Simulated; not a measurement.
# Pb2V2O6, PBE +U: a self-consistent calculation at fixed positions

Program: an electronic-structure code (development build), plane waves with its own PAW datasets. The cell matches entry 4004041 of the Crystallography Open Database, at 0.995 times its volume per atom.

## Input

Lengths are in Å, energies in eV and positions fractional. Keys for the starting density, mixing and convergence are left out.

```yaml
crystal:
  lattice:
    - [3.79644375, 3.79644375, 0.0]
    - [0.0, 3.79644375, 4.6415198]
    - [3.79644375, 0.0, 4.6415198]
  atoms:
    - { symbol: Pb, position: [0.0, 0.0, 0.0], spin: 0.0 }
    - { symbol: Pb, position: [0.5, 0.5, 0.5], spin: 0.0 }
    - { symbol: V, position: [0.21615, 0.28385, 0.28385], spin: 2.0 }
    - { symbol: V, position: [0.71615, 0.78385, 0.78385], spin: -2.0 }
    - { symbol: O, position: [0.39565, 0.10435, 0.10435], spin: 0.0 }
    - { symbol: O, position: [0.89565, 0.60435, 0.60435], spin: 0.0 }
    - { symbol: O, position: [0.40405, 0.59595, 0.09595], spin: 0.0 }
    - { symbol: O, position: [0.90405, 0.09595, 0.59595], spin: 0.0 }
    - { symbol: O, position: [0.40405, 0.09595, 0.59595], spin: 0.0 }
    - { symbol: O, position: [0.90405, 0.59595, 0.09595], spin: 0.0 }
kpoints:
  mp_grid: { grid: [4, 4, 4], shift: [0.0, 0.0, 0.0] }
magnetization:
  spin_polarized: true
scf:
  occupations: { method: tetrahedron }
hamiltonian:
  pseudopotentials: { kind: paw }
  xc: pbe
  hubbard:
    projectors: all-electron-ortho-atomic
    sites: [{ species: V, l: d, u: 3.29, j: 0.61 }]
basis:
  ecutwfc: 420
```

## Result

- Free energy: -33041.7333 eV per cell, -3304.1733 eV per atom (its zero depends on the PAW datasets)
- Valence electrons: 90
- k-points at the start of the run: 13
- Spin: collinear
- Total spin moment of the cell: about 0.0 μB

Electrons near each atom are the smooth valence density's integral over a sphere (radii in Å: Pb 1.40, V 1.40, O 0.95). The spheres may overlap, only waves up to 11 Å⁻¹ are summed, and the values aren't ionic charges. The spin moments are the program's own, from other spheres that don't overlap.

| Atom | Electrons | Spin moment, μB |
|---|---|---|
| Pb 1 | 11.95 | 0.00 |
| Pb 2 | 11.95 | 0.00 |
| V 3 | 13.39 | 0.69 |
| V 4 | 13.39 | -0.69 |
| O 5 | 5.70 | -0.06 |
| O 6 | 5.70 | 0.06 |
| O 7 | 5.72 | 0.00 |
| O 8 | 5.72 | 0.00 |
| O 9 | 5.72 | 0.00 |
| O 10 | 5.72 | 0.00 |

Long-wave Fourier components of the smooth valence density, as its integral over the cell times exp(-iG·r), in electrons:

| h k l | d, Å | Re | Im |
|---|---|---|---|
| 0 1 1 | 4.641 | -3.19 | 18.2 |
| 1 0 1 | 3.796 | -10.5 | 0.00 |
| 1 1 0 | 3.796 | -10.5 | 0.00 |
| 1 0 -1 | 2.939 | 27.2 | -1.84 |
| 1 1 2 | 2.939 | 27.2 | 1.84 |
| 1 2 1 | 2.939 | 27.2 | 1.84 |
| 1 -1 0 | 2.939 | 27.2 | -1.84 |
| 0 1 -1 | 2.684 | 19.8 | 0.00 |
| 2 1 1 | 2.684 | 19.8 | 0.00 |
| 0 0 2 | 2.324 | 5.83 | -15.3 |
| 0 2 0 | 2.324 | 5.83 | -15.3 |
| 2 0 0 | 2.324 | 5.83 | 15.3 |
| 2 2 2 | 2.324 | 5.83 | -15.3 |
| 0 2 2 | 2.321 | 2.55 | -23.6 |

This state isn't known to be the ground state.
